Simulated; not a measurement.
# Y2Te6Ag2Ba2, LDA: a self-consistent calculation at fixed positions

Program: an electronic-structure code (development build), plane waves with its own PAW datasets. The cell is a known structure type with other elements put in, at an estimated volume. It was generated, and needn't be a real material.

## Input

Lengths are in Å, energies in eV and positions fractional. Keys for the starting density, mixing and convergence are left out.

```yaml
crystal:
  lattice:
    - [4.433856, 0.0, 0.0]
    - [2.216928, -7.337462, 0.0]
    - [0.0, 0.0, -11.124911]
  atoms:
    - { symbol: "Y", position: [0.0, 0.0, 0.0] }
    - { symbol: "Y", position: [0.0, 0.0, 0.5] }
    - { symbol: Te, position: [0.63717, 0.72566, 0.95087] }
    - { symbol: Te, position: [0.36283, 0.27434, 0.45087] }
    - { symbol: Te, position: [0.36283, 0.27434, 0.04913] }
    - { symbol: Te, position: [0.63717, 0.72566, 0.54913] }
    - { symbol: Ag, position: [0.53155, 0.9369, 0.75] }
    - { symbol: Ag, position: [0.46845, 0.0631, 0.25] }
    - { symbol: Te, position: [0.0787, 0.8426, 0.25] }
    - { symbol: Te, position: [0.9213, 0.1574, 0.75] }
    - { symbol: Ba, position: [0.24967, 0.50066, 0.75] }
    - { symbol: Ba, position: [0.75033, 0.49934, 0.25] }
kpoints:
  mp_grid: { grid: [4, 3, 2], shift: [0.5, 0.5, 0.0] }
magnetization:
  spin_polarized: false
scf:
  occupations: { method: fermi_dirac }
  lower_state_search: "off"
hamiltonian:
  pseudopotentials: { kind: paw }
  xc: lda
basis:
  ecutwfc: 420
```

## Result

- Free energy: -74945.2522 eV per cell, -6245.4377 eV per atom (its zero depends on the PAW datasets)
- Energy extrapolated to zero smearing: -74945.2515 eV per cell
- Valence electrons: 176
- k-points at the start of the run: 12
- Spin: not polarised

Electrons near each atom are the smooth valence density's integral over a sphere (radii in Å: Y 1.40, Te 1.40, Ag 1.40, Ba 1.40). The spheres may overlap, only waves up to 11 Å⁻¹ are summed, and the values aren't ionic charges.

| Atom | Electrons |
|---|---|
| Y 1 | 8.86 |
| Y 2 | 8.86 |
| Te 3 | 14.24 |
| Te 4 | 14.24 |
| Te 5 | 14.24 |
| Te 6 | 14.24 |
| Ag 7 | 18.18 |
| Ag 8 | 18.18 |
| Te 9 | 14.31 |
| Te 10 | 14.31 |
| Ba 11 | 7.35 |
| Ba 12 | 7.35 |

Long-wave Fourier components of the smooth valence density, as its integral over the cell times exp(-iG·r), in electrons:

| h k l | d, Å | Re | Im |
|---|---|---|---|
| 0 1 0 | 7.338 | 42.2 | 0.00 |
| 0 1 1 | 6.125 | -6.72 | 0.00 |
| 0 1 -1 | 6.125 | 6.72 | 0.00 |
| 0 0 2 | 5.562 | -13.2 | 0.00 |
| 0 1 2 | 4.433 | -22.0 | 0.00 |
| 0 1 -2 | 4.433 | -22.0 | 0.00 |
| 1 0 0 | 4.244 | -25.8 | 0.00 |
| 1 1 0 | 4.244 | -25.8 | 0.00 |
| 1 0 1 | 3.966 | -17.4 | 0.00 |
| 1 0 -1 | 3.966 | 17.4 | 0.00 |
| 1 1 1 | 3.966 | 17.4 | 0.00 |
| 1 1 -1 | 3.966 | -17.4 | 0.00 |
| 0 2 0 | 3.669 | -8.74 | 0.00 |
| 0 2 1 | 3.484 | 3.76 | 0.00 |

This state isn't known to be the ground state.
